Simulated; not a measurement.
# I6Tl2Zn2Cd, r2SCAN: a self-consistent calculation at fixed positions

Program: an electronic-structure code (development build), plane waves with its own PAW datasets. The cell is a crystal's, with a point defect. It was generated, and needn't be a real material.

## Input

Lengths are in Å, energies in eV and positions fractional. Keys for the starting density, mixing and convergence are left out.

```yaml
crystal:
  lattice:
    - [4.737071, 0.093335, 0.014393]
    - [2.218342, -7.35057, -0.213719]
    - [-0.0369, -0.351951, -11.176487]
  atoms:
    - { symbol: I, position: [0.976586, 0.15343, 0.749365] }
    - { symbol: I, position: [0.023285, 0.879644, 0.260024] }
    - { symbol: Tl, position: [0.217338, 0.532804, 0.757652] }
    - { symbol: Tl, position: [0.740978, 0.512098, 0.268625] }
    - { symbol: I, position: [0.690642, 0.715547, 0.945222] }
    - { symbol: I, position: [0.356351, 0.287998, 0.420012] }
    - { symbol: I, position: [0.349796, 0.295242, 0.04967] }
    - { symbol: I, position: [0.654405, 0.692914, 0.55689] }
    - { symbol: Zn, position: [0.995457, 0.978901, 0.023693] }
    - { symbol: Zn, position: [0.976667, 0.024354, 0.519611] }
    - { symbol: Cd, position: [0.402148, 0.925023, 0.715048] }
kpoints:
  mp_grid: { grid: [4, 3, 2], shift: [0.0, 0.5, 0.0] }
magnetization:
  spin_polarized: false
scf:
  occupations: { method: fermi_dirac, width: 0.0529 }
  lower_state_search: "off"
hamiltonian:
  pseudopotentials: { kind: paw }
  xc: r2scan
basis:
  ecutwfc: 500
```

## Result

- Free energy: -83007.2170 eV per cell, -7546.1106 eV per atom (its zero depends on the PAW datasets)
- Energy extrapolated to zero smearing: -83007.1990 eV per cell
- Valence electrons: 172
- k-points at the start of the run: 14
- Spin: not polarised

Electrons near each atom are the smooth valence density's integral over a sphere (radii in Å: I 1.40, Tl 1.40, Zn 1.40, Cd 1.40). The spheres may overlap, only waves up to 11 Å⁻¹ are summed, and the values aren't ionic charges.

| Atom | Electrons |
|---|---|
| I 1 | 15.25 |
| I 2 | 15.07 |
| Tl 3 | 11.18 |
| Tl 4 | 11.15 |
| I 5 | 15.06 |
| I 6 | 15.08 |
| I 7 | 15.04 |
| I 8 | 15.10 |
| Zn 9 | 10.81 |
| Zn 10 | 10.97 |
| Cd 11 | 18.92 |

Long-wave Fourier components of the smooth valence density, as its integral over the cell times exp(-iG·r), in electrons:

| h k l | d, Å | Re | Im |
|---|---|---|---|
| 0 0 1 | 11.161 | -4.88 | 16.7 |
| 0 1 0 | 7.382 | 19.1 | 8.86 |
| 0 1 1 | 6.338 | -10.3 | 13.5 |
| 0 1 -1 | 5.991 | 5.14 | -12.6 |
| 0 0 2 | 5.580 | -3.23 | -4.52 |
| 0 1 2 | 4.589 | 1.76 | -18.6 |
| 1 0 0 | 4.561 | 5.65 | -5.65 |
| 1 1 0 | 4.457 | -2.99 | -12.1 |
| 0 1 -2 | 4.326 | -8.06 | 6.71 |
| 1 0 -1 | 4.257 | -3.08 | 8.37 |
| 1 0 1 | 4.188 | 11.6 | -8.69 |
| 1 1 1 | 4.160 | 23.4 | 0.69 |
| 1 1 -1 | 4.119 | -29.3 | 18.4 |
| 0 0 3 | 3.720 | 19.6 | -13.7 |

This state isn't known to be the ground state.
